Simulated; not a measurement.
# CH4Cl2F2, PBE: a self-consistent calculation at fixed positions

Program: an electronic-structure code (development build), plane waves with its own PAW datasets. The cell is a crystal's, with a point defect. It was generated, and needn't be a real material.

## Input

Lengths are in Å, energies in eV and positions fractional. Keys for the starting density, mixing and convergence are left out.

```yaml
crystal:
  lattice:
    - [6.945828, -0.015466, 0.120384]
    - [-0.009479, 4.238039, 0.001336]
    - [-1.52499, 0.005121, 4.858664]
  atoms:
    - { symbol: C, position: [0.787071, 0.355806, 0.613913] }
    - { symbol: H, position: [0.150649, 0.643103, 0.285947] }
    - { symbol: H, position: [0.841998, 0.14293, 0.723369] }
    - { symbol: H, position: [0.261924, 0.902945, 0.580783] }
    - { symbol: H, position: [0.718558, 0.406771, 0.431206] }
    - { symbol: Cl, position: [0.349779, 0.013861, 0.186264] }
    - { symbol: Cl, position: [0.615804, 0.475231, 0.839617] }
    - { symbol: F, position: [0.023271, 0.027885, 0.24586] }
    - { symbol: F, position: [0.976815, 0.53533, 0.734559] }
kpoints:
  mp_grid: { grid: [3, 4, 4], shift: [0.5, 0.0, 0.5] }
magnetization:
  spin_polarized: true
scf:
  occupations: { method: fermi_dirac }
hamiltonian:
  pseudopotentials: { kind: paw }
  xc: pbe
total_charge: -1
basis:
  ecutwfc: 420
```

## Result

- Free energy: -4083.2828 eV per cell, -453.6981 eV per atom (its zero depends on the PAW datasets)
- Energy extrapolated to zero smearing: -4083.2553 eV per cell
- Valence electrons: 37
- k-points at the start of the run: 24
- Spin: collinear
- Total spin moment of the cell: about 0.7 μB

Electrons near each atom are the smooth valence density's integral over a sphere (radii in Å: C 1.06, H 0.66, Cl 1.28, F 0.96). The spheres may overlap, only waves up to 11 Å⁻¹ are summed, and the values aren't ionic charges. The spin moments are the program's own, from other spheres that don't overlap.

| Atom | Electrons | Spin moment, μB |
|---|---|---|
| C 1 | 4.43 | 0.00 |
| H 2 | 0.37 | -0.09 |
| H 3 | 0.89 | 0.00 |
| H 4 | 0.43 | 0.39 |
| H 5 | 1.08 | 0.00 |
| Cl 6 | 6.12 | 0.13 |
| Cl 7 | 6.23 | 0.01 |
| F 8 | 6.59 | 0.08 |
| F 9 | 6.72 | 0.00 |

Long-wave Fourier components of the smooth valence density, as its integral over the cell times exp(-iG·r), in electrons:

| h k l | d, Å | Re | Im |
|---|---|---|---|
| 1 0 0 | 6.663 | 6.67 | 2.39 |
| 0 0 1 | 4.884 | 0.50 | 1.47 |
| 1 0 -1 | 4.610 | 6.92 | -2.01 |
| 0 1 0 | 4.238 | -1.29 | -3.28 |
| 1 -1 0 | 3.583 | -2.89 | -10.4 |
| 1 1 0 | 3.569 | 3.89 | -9.37 |
| 1 0 1 | 3.496 | -12.6 | -1.90 |
| 2 0 0 | 3.332 | 6.36 | 0.89 |
| 2 0 -1 | 3.207 | 0.52 | -1.25 |
| 0 1 1 | 3.202 | 1.13 | -16.6 |
| 0 1 -1 | 3.200 | 1.54 | 18.3 |
| 1 -1 -1 | 3.125 | 1.74 | 7.08 |
| 1 1 -1 | 3.115 | 0.78 | 4.38 |
| 1 -1 1 | 2.699 | 4.48 | -8.56 |

This state isn't known to be the ground state.
